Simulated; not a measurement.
# Mn2O4, PBE +U: a self-consistent calculation at fixed positions

Program: an electronic-structure code (development build), plane waves with its own PAW datasets. The cell is a known structure type with other elements put in, at an estimated volume. It was generated, and needn't be a real material.

## Input

Lengths are in Å, energies in eV and positions fractional. Keys for the starting density, mixing and convergence are left out.

```yaml
crystal:
  lattice:
    - [4.49216354, 0.0, 0.0]
    - [0.0, 4.49216354, 0.0]
    - [0.0, 0.0, 2.95293123]
  atoms:
    - { symbol: Mn, position: [0.0, 0.0, 0.0], spin: 3.0 }
    - { symbol: Mn, position: [0.5, 0.5, 0.5], spin: -3.0 }
    - { symbol: O, position: [0.304, 0.304, 0.0] }
    - { symbol: O, position: [0.696, 0.696, 0.0] }
    - { symbol: O, position: [0.804, 0.196, 0.5] }
    - { symbol: O, position: [0.196, 0.804, 0.5] }
kpoints:
  mp_grid: { grid: [4, 4, 6], shift: [0.5, 0.5, 0.5] }
magnetization:
  spin_polarized: true
scf:
  occupations: { method: fermi_dirac, width: 0.0123 }
hamiltonian:
  pseudopotentials: { kind: paw }
  xc: pbe
  hubbard:
    projectors: all-electron-ortho-atomic
    sites: [{ species: Mn, l: d, u_eff: 2.63 }]
basis:
  ecutwfc: 420
```

## Result

- Free energy: -10063.8545 eV per cell, -1677.3091 eV per atom (its zero depends on the PAW datasets)
- Energy extrapolated to zero smearing: -10063.8545 eV per cell
- Valence electrons: 54
- k-points at the start of the run: 18
- Spin: collinear
- Total spin moment of the cell: about 0.0 μB

Electrons near each atom are the smooth valence density's integral over a sphere (radii in Å: Mn 1.40, O 0.95). The spheres may overlap, only waves up to 11 Å⁻¹ are summed, and the values aren't ionic charges. The spin moments are the program's own, from other spheres that don't overlap.

| Atom | Electrons | Spin moment, μB |
|---|---|---|
| Mn 1 | 15.41 | 2.57 |
| Mn 2 | 15.41 | -2.57 |
| O 3 | 5.69 | -0.01 |
| O 4 | 5.69 | -0.01 |
| O 5 | 5.69 | 0.01 |
| O 6 | 5.69 | 0.01 |

Long-wave Fourier components of the smooth valence density, as its integral over the cell times exp(-iG·r), in electrons:

| h k l | d, Å | Re | Im |
|---|---|---|---|
| 1 1 0 | 3.176 | 22.8 | 0.00 |
| 1 -1 0 | 3.176 | 22.8 | 0.00 |
| 0 1 1 | 2.467 | 12.7 | 0.00 |
| 0 1 -1 | 2.467 | 12.7 | 0.00 |
| 1 0 1 | 2.467 | 12.7 | 0.00 |
| 1 0 -1 | 2.467 | 12.7 | 0.00 |
| 0 2 0 | 2.246 | 5.84 | 0.00 |
| 2 0 0 | 2.246 | 5.84 | 0.00 |
| 1 1 1 | 2.163 | -11.9 | 0.00 |
| 1 1 -1 | 2.163 | -11.9 | 0.00 |
| 1 -1 1 | 2.163 | 11.9 | 0.00 |
| 1 -1 -1 | 2.163 | 11.9 | 0.00 |
| 1 2 0 | 2.009 | 7.19 | 0.00 |
| 1 -2 0 | 2.009 | -7.19 | 0.00 |

This state isn't known to be the ground state.
